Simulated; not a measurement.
# InNd3S, PBE: a self-consistent calculation at fixed positions

Program: an electronic-structure code (development build), plane waves with its own PAW datasets. The cell is a known structure type with other elements put in, then strained and with its atoms displaced. It was generated, and needn't be a real material.

## Input

Lengths are in Å, energies in eV and positions fractional. Keys for the starting density, mixing and convergence are left out.

```yaml
crystal:
  lattice:
    - [5.289392, 0.002039, 0.063956]
    - [0.002039, 5.212104, 0.017103]
    - [0.063956, 0.017103, 5.361753]
  atoms:
    - { symbol: In, position: [0.99712, 0.999189, 0.014885] }
    - { symbol: Nd, position: [0.534689, 0.49797, 0.960238] }
    - { symbol: Nd, position: [0.972777, 0.477468, 0.532509] }
    - { symbol: Nd, position: [0.479709, 0.998702, 0.476133] }
    - { symbol: S, position: [0.522709, 0.48467, 0.504971] }
kpoints:
  mp_grid: { grid: [4, 4, 4], shift: [0.0, 0.0, 0.5] }
magnetization:
  spin_polarized: false
scf:
  occupations: { method: fermi_dirac }
  lower_state_search: "off"
hamiltonian:
  pseudopotentials: { kind: paw }
  xc: pbe
basis:
  ecutwfc: 420
```

## Result

- Free energy: -28491.6984 eV per cell, -5698.3397 eV per atom (its zero depends on the PAW datasets)
- Energy extrapolated to zero smearing: -28490.8638 eV per cell
- Valence electrons: 61
- k-points at the start of the run: 32
- Spin: not polarised

Electrons near each atom are the smooth valence density's integral over a sphere (radii in Å: In 1.40, Nd 1.40, S 1.32). The spheres may overlap, only waves up to 11 Å⁻¹ are summed, and the values aren't ionic charges.

| Atom | Electrons |
|---|---|
| In 1 | 11.37 |
| Nd 2 | 11.65 |
| Nd 3 | 11.69 |
| Nd 4 | 11.62 |
| S 5 | 5.88 |

Long-wave Fourier components of the smooth valence density, as its integral over the cell times exp(-iG·r), in electrons:

| h k l | d, Å | Re | Im |
|---|---|---|---|
| 0 0 1 | 5.361 | -4.61 | 2.40 |
| 1 0 0 | 5.288 | -4.28 | 3.66 |
| 0 1 0 | 5.212 | -4.33 | -1.94 |
| 1 0 1 | 3.811 | 3.96 | 0.87 |
| 0 1 1 | 3.749 | 4.69 | -4.57 |
| 0 1 -1 | 3.725 | 4.09 | 7.29 |
| 1 0 -1 | 3.720 | 5.74 | 1.11 |
| 1 1 0 | 3.713 | 4.62 | -5.29 |
| 1 -1 0 | 3.711 | 4.05 | -3.89 |
| 1 1 1 | 3.084 | 24.9 | 2.69 |
| 1 -1 1 | 3.069 | 24.8 | 0.97 |
| 1 -1 -1 | 3.034 | 23.8 | -0.35 |
| 1 1 -1 | 3.022 | 23.0 | 1.17 |
| 0 0 2 | 2.680 | 24.1 | 0.66 |

This state isn't known to be the ground state.
